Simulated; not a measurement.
# Co2N2, PBE +U: a self-consistent calculation at fixed positions

Program: an electronic-structure code (development build), plane waves with its own PAW datasets. The cell is a known structure type with other elements put in, at an estimated volume. It was generated, and needn't be a real material.

## Input

Lengths are in Å, energies in eV and positions fractional. Keys for the starting density, mixing and convergence are left out.

```yaml
crystal:
  lattice:
    - [4.12385629, 2.06192815, 2.06192815]
    - [2.06192815, 4.12385629, 2.06192815]
    - [2.06192815, 2.06192815, 4.12385629]
  atoms:
    - { symbol: Co, position: [0.0, 0.0, 0.0], spin: 4.0 }
    - { symbol: Co, position: [0.5, 0.5, 0.5], spin: 4.0 }
    - { symbol: "N", position: [0.25, 0.25, 0.25] }
    - { symbol: "N", position: [0.75, 0.75, 0.75] }
kpoints:
  mp_grid: { grid: [7, 7, 7], shift: [0.0, 0.0, 0.0] }
magnetization:
  spin_polarized: true
scf:
  occupations: { method: fermi_dirac, width: 0.0397 }
hamiltonian:
  pseudopotentials: { kind: paw }
  xc: pbe
  hubbard:
    projectors: all-electron-ortho-atomic
    sites: [{ species: Co, l: d, u_eff: 1.58 }]
basis:
  ecutwfc: 420
```

## Result

- Free energy: -11016.0650 eV per cell, -2754.0163 eV per atom (its zero depends on the PAW datasets)
- Energy extrapolated to zero smearing: -11016.0589 eV per cell
- Valence electrons: 44
- k-points at the start of the run: 172 (the crystal's symmetry wasn't imposed)
- Spin: collinear, with every site's spin moment under 0.01 μB

Electrons near each atom are the smooth valence density's integral over a sphere (radii in Å: Co 1.39, N 1.02). The spheres may overlap, only waves up to 11 Å⁻¹ are summed, and the values aren't ionic charges.

| Atom | Electrons |
|---|---|
| Co 1 | 17.19 |
| Co 2 | 17.19 |
| N 3 | 4.83 |
| N 4 | 4.83 |

Long-wave Fourier components of the smooth valence density, as its integral over the cell times exp(-iG·r), in electrons:

| h k l | d, Å | Re | Im |
|---|---|---|---|
| 2 2 2 | 2.381 | 16.6 | 0.00 |
| 0 1 1 | 2.381 | 16.6 | 0.00 |
| 1 0 1 | 2.381 | 16.6 | 0.00 |
| 1 1 0 | 2.381 | 16.6 | 0.00 |
| 1 1 2 | 2.062 | 23.8 | 0.00 |
| 1 2 1 | 2.062 | 23.8 | 0.00 |
| 2 1 1 | 2.062 | 23.8 | 0.00 |
| 2 3 3 | 1.458 | 15.6 | 0.00 |
| 3 2 3 | 1.458 | 15.6 | 0.00 |
| 3 3 2 | 1.458 | 15.6 | 0.00 |
| 0 1 -1 | 1.458 | 15.6 | 0.00 |
| 1 0 -1 | 1.458 | 15.6 | 0.00 |
| 1 -1 0 | 1.458 | 15.6 | 0.00 |
| 3 3 4 | 1.243 | 9.71 | 0.00 |

This state isn't known to be the ground state.
